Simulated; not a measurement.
# RbHAg3, a composed functional: a self-consistent calculation at fixed positions

Program: an electronic-structure code (development build), plane waves with its own PAW datasets. The cell is a stack of two films. It was generated, and needn't be a real material.

## Input

Lengths are in Å, energies in eV and positions fractional. Keys for the starting density, mixing and convergence are left out.

```yaml
crystal:
  lattice:
    - [3.713052, -0.022907, 0.008819]
    - [-1.836687, -3.124309, -0.021375]
    - [0.026155, 0.058104, 10.810965]
  atoms:
    - { symbol: Rb, position: [0.594766, 0.801865, 0.106006] }
    - { symbol: H, position: [0.262576, 0.129448, 0.342792] }
    - { symbol: Ag, position: [0.074908, 0.359575, 0.576175] }
    - { symbol: Ag, position: [0.420692, 0.039425, 0.731363] }
    - { symbol: Ag, position: [0.753966, 0.696598, 0.890761] }
kpoints:
  mp_grid: { grid: [6, 6, 2], shift: [0.5, 0.0, 0.0] }
magnetization:
  spin_polarized: false
scf:
  occupations: { method: fermi_dirac, width: 0.013 }
  lower_state_search: "off"
hamiltonian:
  pseudopotentials: { kind: paw }
  xc: { exchange: r2scan, correlation: pbe }
basis:
  ecutwfc: 500
```

## Result

- Free energy: -26100.1659 eV per cell, -5220.0332 eV per atom (its zero depends on the PAW datasets)
- Energy extrapolated to zero smearing: -26100.1651 eV per cell
- Valence electrons: 67
- k-points at the start of the run: 36
- Spin: not polarised

Electrons near each atom are the smooth valence density's integral over a sphere (radii in Å: Rb 1.40, H 0.66, Ag 1.40). The spheres may overlap, only waves up to 11 Å⁻¹ are summed, and the values aren't ionic charges.

| Atom | Electrons |
|---|---|
| Rb 1 | 7.59 |
| H 2 | 0.52 |
| Ag 3 | 17.90 |
| Ag 4 | 18.10 |
| Ag 5 | 18.12 |

Long-wave Fourier components of the smooth valence density, as its integral over the cell times exp(-iG·r), in electrons:

| h k l | d, Å | Re | Im |
|---|---|---|---|
| 0 0 1 | 10.810 | 1.64 | 32.3 |
| 0 0 2 | 5.405 | -2.23 | -6.46 |
| 0 0 3 | 3.603 | -4.60 | 8.69 |
| 1 0 0 | 3.212 | -3.31 | 2.64 |
| 1 -1 0 | 3.177 | 1.54 | 2.99 |
| 0 1 0 | 3.135 | 2.00 | 2.63 |
| 1 0 -1 | 3.080 | -12.9 | 21.6 |
| 1 0 1 | 3.078 | -9.87 | 14.7 |
| 1 -1 1 | 3.057 | 21.2 | -14.2 |
| 1 -1 -1 | 3.041 | 5.66 | -5.84 |
| 0 1 -1 | 3.020 | 1.20 | 17.2 |
| 0 1 1 | 3.003 | 5.30 | 26.2 |
| 1 0 -2 | 2.763 | 30.2 | 8.59 |
| 1 0 2 | 2.760 | 0.80 | 2.53 |

This state isn't known to be the ground state.
